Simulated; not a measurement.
# RhBr3N, r2SCANh: a self-consistent calculation at fixed positions

Program: an electronic-structure code (development build), plane waves with its own PAW datasets. The cell is a known structure type with other elements put in, at an estimated volume. It was generated, and needn't be a real material.

## Input

Lengths are in Å, energies in eV and positions fractional. Keys for the starting density, mixing and convergence are left out.

```yaml
crystal:
  lattice:
    - [4.819979, 0.0, 0.0]
    - [0.0, 4.819979, 0.0]
    - [0.0, 0.0, 4.819979]
  atoms:
    - { symbol: Rh, position: [0.0, 0.0, 0.0] }
    - { symbol: Br, position: [0.0, 0.5, 0.5] }
    - { symbol: Br, position: [0.5, 0.0, 0.5] }
    - { symbol: Br, position: [0.5, 0.5, 0.0] }
    - { symbol: "N", position: [0.5, 0.5, 0.5] }
kpoints:
  mp_grid: { grid: [2, 2, 2], shift: [0, 0, 0] }
magnetization:
  spin_polarized: false
scf:
  occupations: { method: methfessel_paxton, width: 0.127 }
hamiltonian:
  pseudopotentials: { kind: paw }
  xc: r2scanh
basis:
  ecutwfc: 500
```

## Result

The hybrid ran on the mesh above. Its free energy and density were then corrected to a 4×4×4 mesh, by adding the change that an r2SCAN run showed between the two meshes.

- Free energy: -15167.9957 eV per cell, -3033.5991 eV per atom (its zero depends on the PAW datasets)
- Valence electrons: 43
- k-points at the start of the run: 4
- Spin: not polarised

Electrons near each atom are the smooth valence density's integral over a sphere (radii in Å: Rh 1.40, Br 1.40, N 1.02). The spheres may overlap, only waves up to 11 Å⁻¹ are summed, and the values aren't ionic charges.

| Atom | Electrons |
|---|---|
| Rh 1 | 15.54 |
| Br 2 | 5.91 |
| Br 3 | 5.91 |
| Br 4 | 5.91 |
| N 5 | 4.31 |

Long-wave Fourier components of the smooth valence density, as its integral over the cell times exp(-iG·r), in electrons:

| h k l | d, Å | Re | Im |
|---|---|---|---|
| 0 0 1 | 4.820 | 4.88 | 0.00 |
| 0 1 0 | 4.820 | 4.88 | 0.00 |
| 1 0 0 | 4.820 | 4.88 | 0.00 |
| 0 1 1 | 3.408 | 11.7 | 0.00 |
| 0 1 -1 | 3.408 | 11.7 | 0.00 |
| 1 0 1 | 3.408 | 11.7 | 0.00 |
| 1 0 -1 | 3.408 | 11.7 | 0.00 |
| 1 1 0 | 3.408 | 11.7 | 0.00 |
| 1 -1 0 | 3.408 | 11.7 | 0.00 |
| 1 1 1 | 2.783 | 14.2 | 0.00 |
| 1 1 -1 | 2.783 | 14.2 | 0.00 |
| 1 -1 1 | 2.783 | 14.2 | 0.00 |
| 1 -1 -1 | 2.783 | 14.2 | 0.00 |
| 0 0 2 | 2.410 | 16.2 | 0.00 |

A later search on this cell and these settings reached a state 31 meV per atom lower, so the state above isn't the ground state.
